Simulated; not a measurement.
# GeCu3, PBE: a self-consistent calculation at fixed positions

Program: an electronic-structure code (development build), plane waves with its own PAW datasets. The cell is a known structure type with other elements put in, at an estimated volume. It was generated, and needn't be a real material.

## Input

Lengths are in Å, energies in eV and positions fractional. Keys for the starting density, mixing and convergence are left out.

```yaml
crystal:
  lattice:
    - [2.566424, 0.0, 0.0]
    - [0.0, 4.484805, 0.0]
    - [0.0, 0.0, 4.137179]
  atoms:
    - { symbol: Ge, position: [0.0, 0.0, 0.0] }
    - { symbol: Cu, position: [0.5, 0.5, 0.0] }
    - { symbol: Cu, position: [0.0, 0.65, 0.5] }
    - { symbol: Cu, position: [0.5, 0.17, 0.5] }
kpoints:
  mp_grid: { grid: [7, 4, 4], shift: [0.0, 0.0, 0.0] }
magnetization:
  spin_polarized: false
scf:
  occupations: { method: fermi_dirac, width: 0.0256 }
  lower_state_search: "off"
hamiltonian:
  pseudopotentials: { kind: paw }
  xc: pbe
basis:
  ecutwfc: 420
```

## Result

- Free energy: -24170.0161 eV per cell, -6042.5040 eV per atom (its zero depends on the PAW datasets)
- Energy extrapolated to zero smearing: -24170.0142 eV per cell
- Valence electrons: 71
- k-points at the start of the run: 36
- Spin: not polarised

Electrons near each atom are the smooth valence density's integral over a sphere (radii in Å: Ge 1.40, Cu 1.40). The spheres may overlap, only waves up to 11 Å⁻¹ are summed, and the values aren't ionic charges.

| Atom | Electrons |
|---|---|
| Ge 1 | 13.38 |
| Cu 2 | 19.01 |
| Cu 3 | 18.94 |
| Cu 4 | 18.99 |

Long-wave Fourier components of the smooth valence density, as its integral over the cell times exp(-iG·r), in electrons:

| h k l | d, Å | Re | Im |
|---|---|---|---|
| 0 1 0 | 4.485 | -6.94 | -1.11 |
| 0 0 1 | 4.137 | -5.15 | 0.00 |
| 0 1 1 | 3.041 | -3.36 | 0.99 |
| 0 1 -1 | 3.041 | -3.36 | 0.99 |
| 1 0 0 | 2.566 | -4.67 | 0.00 |
| 0 2 0 | 2.242 | 9.87 | -22.2 |
| 1 1 0 | 2.228 | 7.08 | 20.7 |
| 1 -1 0 | 2.228 | 7.08 | -20.7 |
| 1 0 1 | 2.181 | -4.31 | 0.00 |
| 1 0 -1 | 2.181 | -4.31 | 0.00 |
| 0 0 2 | 2.069 | 42.4 | 0.00 |
| 0 2 1 | 1.971 | 27.8 | 20.1 |
| 0 2 -1 | 1.971 | 27.8 | 20.1 |
| 1 1 1 | 1.961 | 30.3 | -18.8 |

This state isn't known to be the ground state.
